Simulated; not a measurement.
# Yb2Pt2, r2SCAN: a self-consistent calculation at fixed positions

Program: an electronic-structure code (development build), plane waves with its own PAW datasets. The cell is a known structure type with other elements put in, at an estimated volume. It was generated, and needn't be a real material.

## Input

Lengths are in Å, energies in eV and positions fractional. Keys for the starting density, mixing and convergence are left out.

```yaml
crystal:
  lattice:
    - [3.70139988, 0.0, 0.0]
    - [1.85069994, -5.18205625, 0.0]
    - [0.0, 0.0, -4.37123282]
  atoms:
    - { symbol: Yb, position: [0.131, 0.738, 0.75], spin: 1.0 }
    - { symbol: Yb, position: [0.869, 0.262, 0.25], spin: 1.0 }
    - { symbol: Pt, position: [0.416, 0.168, 0.75] }
    - { symbol: Pt, position: [0.584, 0.832, 0.25] }
kpoints:
  mp_grid: { grid: [5, 4, 4], shift: [0.5, 0.0, 0.0] }
magnetization:
  spin_polarized: true
scf:
  occupations: { method: fermi_dirac, width: 0.0124 }
hamiltonian:
  pseudopotentials: { kind: paw }
  xc: r2scan
basis:
  ecutwfc: 500
```

## Result

- Free energy: -52689.8817 eV per cell, -13172.4704 eV per atom (its zero depends on the PAW datasets)
- Energy extrapolated to zero smearing: -52689.8792 eV per cell
- Valence electrons: 84
- k-points at the start of the run: 33
- Spin: collinear
- Total spin moment of the cell: about 0.5 μB

Electrons near each atom are the smooth valence density's integral over a sphere (radii in Å: Yb 1.40, Pt 1.40). The spheres may overlap, only waves up to 11 Å⁻¹ are summed, and the values aren't ionic charges. The spin moments are the program's own, from other spheres that don't overlap.

| Atom | Electrons | Spin moment, μB |
|---|---|---|
| Yb 1 | 22.14 | 0.27 |
| Yb 2 | 22.14 | 0.27 |
| Pt 3 | 17.17 | 0.00 |
| Pt 4 | 17.17 | 0.00 |

Long-wave Fourier components of the smooth valence density, as the integral over the cell of the density times exp(-iG·r), in electrons:

| h k l | d, Å | Re | Im |
|---|---|---|---|
| 0 1 0 | 5.182 | 11.8 | 0.00 |
| 1 0 0 | 3.486 | 2.87 | 0.00 |
| 1 1 0 | 3.486 | 2.87 | 0.00 |
| 0 1 1 | 3.341 | -13.9 | 0.00 |
| 0 1 -1 | 3.341 | 13.9 | 0.00 |
| 1 0 1 | 2.725 | 32.7 | 0.00 |
| 1 0 -1 | 2.725 | -32.7 | 0.00 |
| 1 1 1 | 2.725 | -32.7 | 0.00 |
| 1 1 -1 | 2.725 | 32.7 | 0.00 |
| 0 2 0 | 2.591 | -39.2 | 0.00 |
| 1 2 0 | 2.526 | -22.6 | 0.00 |
| 1 -1 0 | 2.526 | -22.6 | 0.00 |
| 0 2 1 | 2.229 | 17.0 | 0.00 |
| 0 2 -1 | 2.229 | -17.0 | 0.00 |

This state isn't known to be the ground state.
